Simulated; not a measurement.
# Tl2Au7Sn2, a composed functional: a self-consistent calculation at fixed positions

Program: an electronic-structure code (development build), plane waves with its own PAW datasets. The cell is a crystal's, with a point defect. It was generated, and needn't be a real material.

## Input

Lengths are in Å, energies in eV and positions fractional. Keys for the starting density, mixing and convergence are left out.

```yaml
crystal:
  lattice:
    - [5.9538, 3.367418, -0.043595]
    - [6.036043, -3.507864, -0.15054]
    - [-1.74184, -3.522761, -6.824023]
  atoms:
    - { symbol: Tl, position: [0.053131, 0.335094, 0.729255] }
    - { symbol: Tl, position: [0.933064, 0.734948, 0.246711] }
    - { symbol: Au, position: [0.230783, 0.7243, 0.987586] }
    - { symbol: Au, position: [0.75908, 0.267282, 0.001903] }
    - { symbol: Sn, position: [0.404508, 0.990253, 0.332232] }
    - { symbol: Sn, position: [0.619089, 0.952197, 0.650921] }
    - { symbol: Au, position: [0.421802, 0.248156, 0.142351] }
    - { symbol: Au, position: [0.998035, 0.776722, 0.6324] }
    - { symbol: Au, position: [0.628125, 0.598914, 0.343294] }
    - { symbol: Au, position: [0.045658, 0.151441, 0.355255] }
    - { symbol: Au, position: [0.52893, 0.344546, 0.656332] }
kpoints:
  mp_grid: { grid: [4, 3, 3], shift: [0.0, 0.0, 0.5] }
magnetization:
  spin_polarized: false
scf:
  occupations: { method: fermi_dirac, width: 0.0355 }
  lower_state_search: "off"
hamiltonian:
  pseudopotentials: { kind: paw }
  xc:
    exchange: { pbe: { weight: 1.0, kappa: 1.026, mu: 0.1437 } }
    correlation: pbe
basis:
  ecutwfc: 420
```

## Result

- Free energy: -125744.4722 eV per cell, -11431.3157 eV per atom (its zero depends on the PAW datasets)
- Energy extrapolated to zero smearing: -125744.4663 eV per cell
- Valence electrons: 187
- k-points at the start of the run: 19
- Spin: not polarised

Electrons near each atom are the smooth valence density's integral over a sphere (radii in Å: Tl 1.40, Au 1.40, Sn 1.40). The spheres may overlap, only waves up to 11 Å⁻¹ are summed, and the values aren't ionic charges.

| Atom | Electrons |
|---|---|
| Tl 1 | 11.21 |
| Tl 2 | 11.17 |
| Au 3 | 17.82 |
| Au 4 | 17.98 |
| Sn 5 | 13.35 |
| Sn 6 | 12.84 |
| Au 7 | 17.89 |
| Au 8 | 18.07 |
| Au 9 | 17.99 |
| Au 10 | 18.16 |
| Au 11 | 17.95 |

Long-wave Fourier components of the smooth valence density, as its integral over the cell times exp(-iG·r), in electrons:

| h k l | d, Å | Re | Im |
|---|---|---|---|
| 0 0 1 | 6.796 | -10.5 | -13.9 |
| 1 1 0 | 5.820 | 12.8 | 12.8 |
| 0 1 0 | 5.694 | 1.96 | -12.2 |
| 1 0 -1 | 5.675 | 2.52 | -19.9 |
| 0 1 1 | 5.302 | -11.1 | -19.2 |
| 1 0 0 | 5.101 | -5.46 | 4.73 |
| 1 1 -1 | 5.060 | 55.0 | 4.22 |
| 1 1 1 | 3.975 | -5.04 | 19.9 |
| 1 0 -2 | 3.864 | -3.29 | -14.8 |
| 0 1 -1 | 3.796 | -8.39 | -3.66 |
| 1 2 0 | 3.486 | -32.8 | -3.38 |
| 0 1 2 | 3.458 | -9.83 | 5.11 |
| 1 -1 -1 | 3.436 | -22.6 | 20.0 |
| 2 1 -1 | 3.418 | 0.00 | 18.6 |

This state isn't known to be the ground state.
